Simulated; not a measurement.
# Ge3Mn2Tm3, a composed functional: a self-consistent calculation at fixed positions

Program: an electronic-structure code (development build), plane waves with its own PAW datasets. The cell is a crystal's, with a point defect. It was generated, and needn't be a real material.

## Input

Lengths are in Å, energies in eV and positions fractional. Keys for the starting density, mixing and convergence are left out.

```yaml
crystal:
  lattice:
    - [3.592184, 6.001559, 0.051974]
    - [-3.576747, 5.992646, -0.18572]
    - [0.141833, -0.046077, 4.167123]
  atoms:
    - { symbol: Ge, position: [0.313812, 0.336144, 0.992857] }
    - { symbol: Ge, position: [0.647404, 0.670255, 0.001927] }
    - { symbol: Mn, position: [0.229983, 0.73989, 0.018933] }
    - { symbol: Mn, position: [0.990622, 0.227646, 0.987586] }
    - { symbol: Ge, position: [0.998409, 0.001922, 0.49568] }
    - { symbol: Tm, position: [0.584941, 0.409473, 0.481705] }
    - { symbol: Tm, position: [0.432149, 0.996327, 0.495855] }
    - { symbol: Tm, position: [0.996966, 0.581392, 0.526368] }
kpoints:
  mp_grid: { grid: [3, 3, 4], shift: [0.5, 0.0, 0.5] }
magnetization:
  spin_polarized: false
scf:
  occupations: { method: fermi_dirac, width: 0.1086 }
  lower_state_search: "off"
hamiltonian:
  pseudopotentials: { kind: paw }
  xc: { exchange: { slater: 0.79, rpw86: 0.21 }, correlation: pbe }
basis:
  ecutwfc: 420
```

## Result

- Free energy: -58351.0481 eV per cell, -7293.8810 eV per atom (its zero depends on the PAW datasets)
- Energy extrapolated to zero smearing: -58350.2671 eV per cell
- Valence electrons: 141
- k-points at the start of the run: 18
- Spin: not polarised

Electrons near each atom are the smooth valence density's integral over a sphere (radii in Å: Ge 1.40, Mn 1.40, Tm 1.40). The spheres may overlap, only waves up to 11 Å⁻¹ are summed, and the values aren't ionic charges.

| Atom | Electrons |
|---|---|
| Ge 1 | 13.03 |
| Ge 2 | 12.95 |
| Mn 3 | 14.24 |
| Mn 4 | 14.21 |
| Ge 5 | 12.94 |
| Tm 6 | 20.89 |
| Tm 7 | 20.87 |
| Tm 8 | 20.87 |

Long-wave Fourier components of the smooth valence density, as its integral over the cell times exp(-iG·r), in electrons:

| h k l | d, Å | Re | Im |
|---|---|---|---|
| 1 0 0 | 6.155 | -0.49 | -11.8 |
| 0 1 0 | 6.136 | -13.7 | -0.32 |
| 1 1 0 | 5.996 | -0.05 | -10.6 |
| 0 0 1 | 4.159 | -19.0 | 0.02 |
| 1 -1 0 | 3.578 | -1.72 | -16.9 |
| 0 1 -1 | 3.559 | -8.53 | 2.40 |
| 1 0 1 | 3.523 | 4.91 | -8.45 |
| 2 1 0 | 3.495 | 18.1 | 12.2 |
| 1 2 0 | 3.484 | -2.09 | -23.0 |
| 1 1 -1 | 3.454 | 6.25 | -5.29 |
| 1 1 1 | 3.382 | 4.57 | -16.5 |
| 1 0 -1 | 3.375 | 5.02 | -18.5 |
| 0 1 1 | 3.337 | -7.48 | -0.61 |
| 2 0 0 | 3.078 | 34.5 | -4.87 |

This state isn't known to be the ground state.
